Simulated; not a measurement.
# Cu4Ti2Pb2Pd8Sn4Mn4, LDA: a self-consistent calculation at fixed positions

Program: an electronic-structure code (development build), plane waves with its own PAW datasets. The cell is a stack of two films. It was generated, and needn't be a real material.

## Input

Lengths are in Å, energies in eV and positions fractional. Keys for the starting density, mixing and convergence are left out.

```yaml
crystal:
  lattice:
    - [4.490322, 0.028514, -0.037602]
    - [2.269855, 3.953698, -0.019903]
    - [-0.18717, -0.006332, 22.847167]
  atoms:
    - { symbol: Cu, position: [0.324181, 0.002443, 0.017439] }
    - { symbol: Cu, position: [0.655953, 0.316757, 0.186609] }
    - { symbol: Cu, position: [0.966827, 0.647193, 0.106134] }
    - { symbol: Cu, position: [0.293386, 0.038757, 0.265158] }
    - { symbol: Ti, position: [0.65682, 0.302447, 0.057953] }
    - { symbol: Ti, position: [0.981469, 0.689164, 0.223751] }
    - { symbol: Pb, position: [0.311903, 0.97991, 0.143859] }
    - { symbol: Pb, position: [0.639939, 0.348699, 0.314457] }
    - { symbol: Pd, position: [0.0375, 0.77792, 0.48243] }
    - { symbol: Pd, position: [0.370702, 0.109688, 0.648143] }
    - { symbol: Pd, position: [0.673362, 0.438557, 0.811441] }
    - { symbol: Pd, position: [0.027375, 0.781375, 0.975089] }
    - { symbol: Sn, position: [0.043985, 0.781629, 0.357217] }
    - { symbol: Sn, position: [0.380529, 0.085673, 0.522451] }
    - { symbol: Sn, position: [0.673624, 0.449921, 0.68674] }
    - { symbol: Sn, position: [0.019087, 0.783234, 0.846676] }
    - { symbol: Mn, position: [0.719885, 0.421462, 0.441897] }
    - { symbol: Mn, position: [0.042624, 0.783451, 0.608275] }
    - { symbol: Mn, position: [0.39153, 0.104472, 0.768231] }
    - { symbol: Mn, position: [0.693355, 0.436544, 0.931424] }
    - { symbol: Pd, position: [0.367153, 0.115698, 0.399255] }
    - { symbol: Pd, position: [0.690836, 0.446204, 0.560156] }
    - { symbol: Pd, position: [0.041795, 0.764229, 0.724283] }
    - { symbol: Pd, position: [0.394587, 0.114764, 0.889722] }
kpoints:
  mp_grid: { grid: [5, 5, 1], shift: [0.5, 0.5, 0.5] }
magnetization:
  spin_polarized: false
scf:
  occupations: { method: methfessel_paxton, width: 0.0294 }
  lower_state_search: "off"
hamiltonian:
  pseudopotentials: { kind: paw }
  xc: lda
basis:
  ecutwfc: 420
```

## Result

- Free energy: -147959.4858 eV per cell, -6164.9786 eV per atom (its zero depends on the PAW datasets)
- Energy extrapolated to zero smearing: -147959.4849 eV per cell
- Valence electrons: 388
- k-points at the start of the run: 13
- Spin: not polarised

Electrons near each atom are the smooth valence density's integral over a sphere (radii in Å: Cu 1.40, Ti 1.40, Pb 1.40, Pd 1.40, Sn 1.40, Mn 1.40). The spheres may overlap, only waves up to 11 Å⁻¹ are summed, and the values aren't ionic charges.

| Atom | Electrons |
|---|---|
| Cu 1 | 18.61 |
| Cu 2 | 18.58 |
| Cu 3 | 18.54 |
| Cu 4 | 18.55 |
| Ti 5 | 10.63 |
| Ti 6 | 10.77 |
| Pb 7 | 12.20 |
| Pb 8 | 12.40 |
| Pd 9 | 17.34 |
| Pd 10 | 17.36 |
| Pd 11 | 17.39 |
| Pd 12 | 17.29 |
| Sn 13 | 12.58 |
| Sn 14 | 12.36 |
| Sn 15 | 12.38 |
| Sn 16 | 12.37 |
| Mn 17 | 14.28 |
| Mn 18 | 14.24 |
| Mn 19 | 14.26 |
| Mn 20 | 14.18 |
| Pd 21 | 17.40 |
| Pd 22 | 17.34 |
| Pd 23 | 17.39 |
| Pd 24 | 17.30 |

Long-wave Fourier components of the smooth valence density, as its integral over the cell times exp(-iG·r), in electrons:

| h k l | d, Å | Re | Im |
|---|---|---|---|
| 0 0 1 | 22.845 | 1.10 | 7.57 |
| 0 0 2 | 11.422 | 2.45 | -3.52 |
| 0 0 3 | 7.615 | -6.03 | -0.45 |
| 0 0 4 | 5.711 | 4.28 | 10.8 |
| 0 0 5 | 4.569 | 6.99 | -3.62 |
| 0 1 0 | 3.939 | 18.8 | -3.21 |
| 1 1 0 | 3.922 | 7.43 | 4.70 |
| 0 1 -1 | 3.882 | 11.8 | 11.1 |
| 0 1 1 | 3.882 | -3.80 | -2.48 |
| 1 0 0 | 3.880 | -7.82 | -8.86 |
| 1 1 -1 | 3.875 | 1.55 | -0.58 |
| 1 1 1 | 3.856 | -10.7 | -2.79 |
| 1 0 -1 | 3.834 | 4.69 | 5.93 |
| 1 0 1 | 3.816 | -2.56 | -4.88 |

This state isn't known to be the ground state.
